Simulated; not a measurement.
# Re2O4, r2SCAN +U with spin-orbit coupling: a self-consistent calculation at fixed positions

Program: an electronic-structure code (development build), plane waves with its own PAW datasets. The cell is a known structure type with other elements put in, at an estimated volume. It was generated, and needn't be a real material.

## Input

Lengths are in Å, energies in eV and positions fractional. Keys for the starting density, mixing and convergence are left out.

```yaml
crystal:
  lattice:
    - [4.76719339, 0.0, 0.0]
    - [0.0, 4.76719339, 0.0]
    - [0.0, 0.0, 3.13372257]
  atoms:
    - { symbol: Re, position: [0.0, 0.0, 0.0] }
    - { symbol: Re, position: [0.5, 0.5, 0.5] }
    - { symbol: O, position: [0.304, 0.304, 0.0] }
    - { symbol: O, position: [0.696, 0.696, 0.0] }
    - { symbol: O, position: [0.804, 0.196, 0.5] }
    - { symbol: O, position: [0.196, 0.804, 0.5] }
kpoints:
  mp_grid: { grid: [4, 4, 6], shift: [0.5, 0.5, 0.5] }
magnetization:
  noncollinear: true
  spin_orbit: true
scf:
  occupations: { method: fermi_dirac }
hamiltonian:
  pseudopotentials: { kind: paw_fr }
  xc: r2scan
  hubbard:
    projectors: all-electron-ortho-atomic
    sites: [{ species: Re, l: d, u_eff: 1.01 }]
basis:
  ecutwfc: 500
```

## Result

- Free energy: -23982.1146 eV per cell, -3997.0191 eV per atom (its zero depends on the PAW datasets)
- Energy extrapolated to zero smearing: -23982.0249 eV per cell
- Valence electrons: 54
- k-points at the start of the run: 9
- Spin: spinor wavefunctions, with every site's spin moment under 0.01 μB

Electrons near each atom are the smooth valence density's integral over a sphere (radii in Å: Re 1.40, O 0.95). The spheres may overlap, only waves up to 11 Å⁻¹ are summed, and the values aren't ionic charges.

| Atom | Electrons |
|---|---|
| Re 1 | 13.81 |
| Re 2 | 13.81 |
| O 3 | 5.76 |
| O 4 | 5.76 |
| O 5 | 5.76 |
| O 6 | 5.76 |

Eigenvalues of the Hubbard occupation matrices (spin and orbital together):

- Re 1 5d: 0.33 0.33 0.34 0.34 0.37 0.37 0.70 0.70 0.79 0.79
- Re 2 5d: 0.33 0.33 0.34 0.34 0.37 0.37 0.70 0.70 0.79 0.79

Long-wave Fourier components of the smooth valence density, as its integral over the cell times exp(-iG·r), in electrons:

| h k l | d, Å | Re | Im |
|---|---|---|---|
| 1 1 0 | 3.371 | 20.0 | 0.00 |
| 1 -1 0 | 3.371 | 20.0 | 0.00 |
| 0 1 1 | 2.619 | 8.57 | 0.00 |
| 0 1 -1 | 2.619 | 8.57 | 0.00 |
| 1 0 1 | 2.619 | 8.57 | 0.00 |
| 1 0 -1 | 2.619 | 8.57 | 0.00 |
| 0 2 0 | 2.384 | 0.81 | 0.00 |
| 2 0 0 | 2.384 | 0.81 | 0.00 |
| 1 1 1 | 2.295 | -12.6 | 0.00 |
| 1 1 -1 | 2.295 | -12.6 | 0.00 |
| 1 -1 1 | 2.295 | 12.6 | 0.00 |
| 1 -1 -1 | 2.295 | 12.6 | 0.00 |
| 1 2 0 | 2.132 | 7.82 | 0.00 |
| 1 -2 0 | 2.132 | -7.82 | 0.00 |

A later search on this cell and these settings reached a state 237 meV per atom lower, so the state above isn't the ground state.
